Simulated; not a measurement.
# Si4Hf2, a composed functional: a self-consistent calculation at fixed positions

Program: an electronic-structure code (development build), plane waves with its own PAW datasets. The cell is strained, with displaced atoms. It was generated, and needn't be a real material.

## Input

Lengths are in Å, energies in eV and positions fractional. Keys for the starting density, mixing and convergence are left out.

```yaml
crystal:
  lattice:
    - [3.759839, 0.009911, -0.006082]
    - [1.860258, -7.39729, 0.047326]
    - [0.006031, 0.025173, -3.775798]
  atoms:
    - { symbol: Si, position: [0.388072, 0.149669, 0.767744] }
    - { symbol: Si, position: [0.531095, 0.892213, 0.239302] }
    - { symbol: Hf, position: [0.071009, 0.770558, 0.771498] }
    - { symbol: Hf, position: [0.922177, 0.224446, 0.213064] }
    - { symbol: Si, position: [0.735589, 0.523967, 0.707663] }
    - { symbol: Si, position: [0.273002, 0.502579, 0.200134] }
kpoints:
  mp_grid: { grid: [3, 2, 3], shift: [0, 0, 0] }
magnetization:
  spin_polarized: false
scf:
  occupations: { method: fermi_dirac, width: 0.0359 }
hamiltonian:
  pseudopotentials: { kind: paw }
  xc:
    exchange: pbe
    correlation: pbe
    exx: [{ coeff: 0.183, omega: 0.676 }, { coeff: 0.062 }]
basis:
  ecutwfc: 420
```

## Result

The hybrid ran on the mesh above. Its free energy and density were then corrected to a 5×3×5 mesh, by adding the change that a PBE run showed between the two meshes.

- Free energy: -33988.3856 eV per cell, -5664.7309 eV per atom (its zero depends on the PAW datasets)
- Valence electrons: 68
- k-points at the start of the run: 10
- Spin: not polarised

Electrons near each atom are the smooth valence density's integral over a sphere (radii in Å: Si 1.40, Hf 1.40). The spheres may overlap, only waves up to 11 Å⁻¹ are summed, and the values aren't ionic charges.

| Atom | Electrons |
|---|---|
| Si 1 | 3.48 |
| Si 2 | 3.35 |
| Hf 3 | 24.13 |
| Hf 4 | 24.13 |
| Si 5 | 3.49 |
| Si 6 | 3.47 |

Long-wave Fourier components of the smooth valence density, as its integral over the cell times exp(-iG·r), in electrons:

| h k l | d, Å | Re | Im |
|---|---|---|---|
| 0 1 0 | 7.402 | 4.88 | 0.08 |
| 0 0 1 | 3.776 | 7.71 | 0.39 |
| 0 2 0 | 3.701 | -34.4 | -1.76 |
| 1 0 0 | 3.649 | 31.5 | -0.03 |
| 1 1 0 | 3.639 | 19.3 | 0.40 |
| 0 1 -1 | 3.382 | 35.6 | -1.03 |
| 0 1 1 | 3.345 | -33.2 | -2.67 |
| 1 -1 0 | 2.998 | -11.2 | -0.29 |
| 1 2 0 | 2.983 | -26.0 | -1.39 |
| 0 2 -1 | 2.661 | 1.70 | 0.28 |
| 1 0 1 | 2.632 | 18.2 | 1.07 |
| 0 2 1 | 2.625 | -12.7 | -1.55 |
| 1 1 -1 | 2.621 | 27.7 | 0.24 |
| 1 1 1 | 2.620 | -21.2 | -1.71 |

This state isn't known to be the ground state.
